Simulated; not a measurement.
# CeRh2Si2, r2SCAN with spin-orbit coupling: a self-consistent calculation at fixed positions

Program: an electronic-structure code (development build), plane waves with its own PAW datasets. The cell is a known structure type with other elements put in, at an estimated volume. It was generated, and needn't be a real material.

## Input

Lengths are in Å, energies in eV and positions fractional. Keys for the starting density, mixing and convergence are left out.

```yaml
crystal:
  lattice:
    - [0.0, 4.097936, 0.0]
    - [4.097936, 0.0, 0.0]
    - [2.048968, 2.048968, -5.096909]
  atoms:
    - { symbol: Ce, position: [0.0, 0.0, 0.0] }
    - { symbol: Rh, position: [0.75, 0.25, 0.5] }
    - { symbol: Rh, position: [0.25, 0.75, 0.5] }
    - { symbol: Si, position: [0.3758, 0.3758, 0.2484] }
    - { symbol: Si, position: [0.6242, 0.6242, 0.7516] }
kpoints:
  mp_grid: { grid: [5, 5, 4], shift: [0.0, 0.0, 0.0] }
magnetization:
  noncollinear: true
  spin_orbit: true
scf:
  occupations: { method: fermi_dirac, width: 0.0298 }
hamiltonian:
  pseudopotentials: { kind: paw_fr }
  xc: r2scan
basis:
  ecutwfc: 500
```

## Result

- Free energy: -20675.1839 eV per cell, -4135.0368 eV per atom (its zero depends on the PAW datasets)
- Energy extrapolated to zero smearing: -20675.1756 eV per cell
- Valence electrons: 54
- k-points at the start of the run: 33
- Spin: spinor wavefunctions, with every site's spin moment under 0.01 μB

Electrons near each atom are the smooth valence density's integral over a sphere (radii in Å: Ce 1.40, Rh 1.40, Si 1.40). The spheres may overlap, only waves up to 11 Å⁻¹ are summed, and the values aren't ionic charges.

| Atom | Electrons |
|---|---|
| Ce 1 | 9.28 |
| Rh 2 | 16.54 |
| Rh 3 | 16.54 |
| Si 4 | 3.80 |
| Si 5 | 3.80 |

Long-wave Fourier components of the smooth valence density, as its integral over the cell times exp(-iG·r), in electrons:

| h k l | d, Å | Re | Im |
|---|---|---|---|
| 0 0 1 | 5.097 | -20.3 | 0.00 |
| 0 1 0 | 3.802 | 3.74 | 0.00 |
| 0 1 1 | 3.802 | 3.74 | 0.00 |
| 1 0 0 | 3.802 | 3.74 | 0.00 |
| 1 0 1 | 3.802 | 3.74 | 0.00 |
| 1 1 1 | 2.898 | -14.8 | 0.00 |
| 1 -1 0 | 2.898 | -14.8 | 0.00 |
| 0 1 2 | 2.616 | 4.35 | 0.00 |
| 0 1 -1 | 2.616 | 4.35 | 0.00 |
| 1 0 2 | 2.616 | 4.35 | 0.00 |
| 1 0 -1 | 2.616 | 4.35 | 0.00 |
| 0 0 2 | 2.549 | 20.2 | 0.00 |
| 1 1 0 | 2.519 | 21.2 | 0.00 |
| 1 1 2 | 2.519 | 21.2 | 0.00 |

A later search on this cell and these settings reached a state 15 meV per atom lower, so the state above isn't the ground state. An open f shell has many self-consistent states, and a run often ends in a higher one.
